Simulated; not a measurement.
# Cs2Hg2F6, PBE: a self-consistent calculation at fixed positions

Program: an electronic-structure code (development build), plane waves with its own PAW datasets. The cell is strained, with displaced atoms. It was generated, and needn't be a real material.

## Input

Lengths are in Å, energies in eV and positions fractional. Keys for the starting density, mixing and convergence are left out.

```yaml
crystal:
  lattice:
    - [9.188727, 0.012052, 0.034072]
    - [0.006026, 4.576169, -0.018628]
    - [0.017036, -0.018628, 4.554303]
  atoms:
    - { symbol: Cs, position: [0.99962, 0.981205, 0.992955] }
    - { symbol: Cs, position: [0.505729, 0.001375, 0.994685] }
    - { symbol: Hg, position: [0.252206, 0.513682, 0.525591] }
    - { symbol: Hg, position: [0.748433, 0.514431, 0.527832] }
    - { symbol: F, position: [0.004734, 0.511745, 0.478072] }
    - { symbol: F, position: [0.50143, 0.481083, 0.484624] }
    - { symbol: F, position: [0.261572, 0.022209, 0.501948] }
    - { symbol: F, position: [0.762243, 0.984702, 0.502815] }
    - { symbol: F, position: [0.250277, 0.484993, 0.984538] }
    - { symbol: F, position: [0.749767, 0.497888, 0.002019] }
kpoints:
  mp_grid: { grid: [2, 4, 4], shift: [0.0, 0.5, 0.5] }
magnetization:
  spin_polarized: false
scf:
  occupations: { method: fermi_dirac }
  lower_state_search: "off"
hamiltonian:
  pseudopotentials: { kind: paw }
  xc: pbe
basis:
  ecutwfc: 420
```

## Result

- Free energy: -43821.3779 eV per cell, -4382.1378 eV per atom (its zero depends on the PAW datasets)
- Energy extrapolated to zero smearing: -43821.3777 eV per cell
- Valence electrons: 100
- k-points at the start of the run: 16
- Spin: not polarised

Electrons near each atom are the smooth valence density's integral over a sphere (radii in Å: Cs 1.40, Hg 1.40, F 0.96). The spheres may overlap, only waves up to 11 Å⁻¹ are summed, and the values aren't ionic charges.

| Atom | Electrons |
|---|---|
| Cs 1 | 6.70 |
| Cs 2 | 6.69 |
| Hg 3 | 18.46 |
| Hg 4 | 18.44 |
| F 5 | 6.65 |
| F 6 | 6.66 |
| F 7 | 6.66 |
| F 8 | 6.67 |
| F 9 | 6.68 |
| F 10 | 6.67 |

Long-wave Fourier components of the smooth valence density, as the integral over the cell of the density times exp(-iG·r), in electrons:

| h k l | d, Å | Re | Im |
|---|---|---|---|
| 1 0 0 | 9.188 | -0.42 | 0.14 |
| 2 0 0 | 4.594 | -33.7 | 1.18 |
| 0 1 0 | 4.576 | -33.8 | 2.14 |
| 0 0 1 | 4.554 | -33.3 | 4.94 |
| 1 1 0 | 4.101 | -1.66 | 2.21 |
| 1 0 1 | 4.093 | 0.75 | 0.13 |
| 1 -1 0 | 4.092 | 2.36 | -1.57 |
| 1 0 -1 | 4.068 | -0.07 | 0.65 |
| 2 1 0 | 3.247 | 22.1 | 0.45 |
| 2 0 1 | 3.247 | 21.5 | -7.75 |
| 0 1 -1 | 3.241 | 21.8 | 1.06 |
| 2 -1 0 | 3.238 | 21.9 | 3.15 |
| 2 0 -1 | 3.222 | 21.4 | 4.51 |
| 0 1 1 | 3.215 | 20.8 | -5.10 |

This state isn't known to be the ground state.
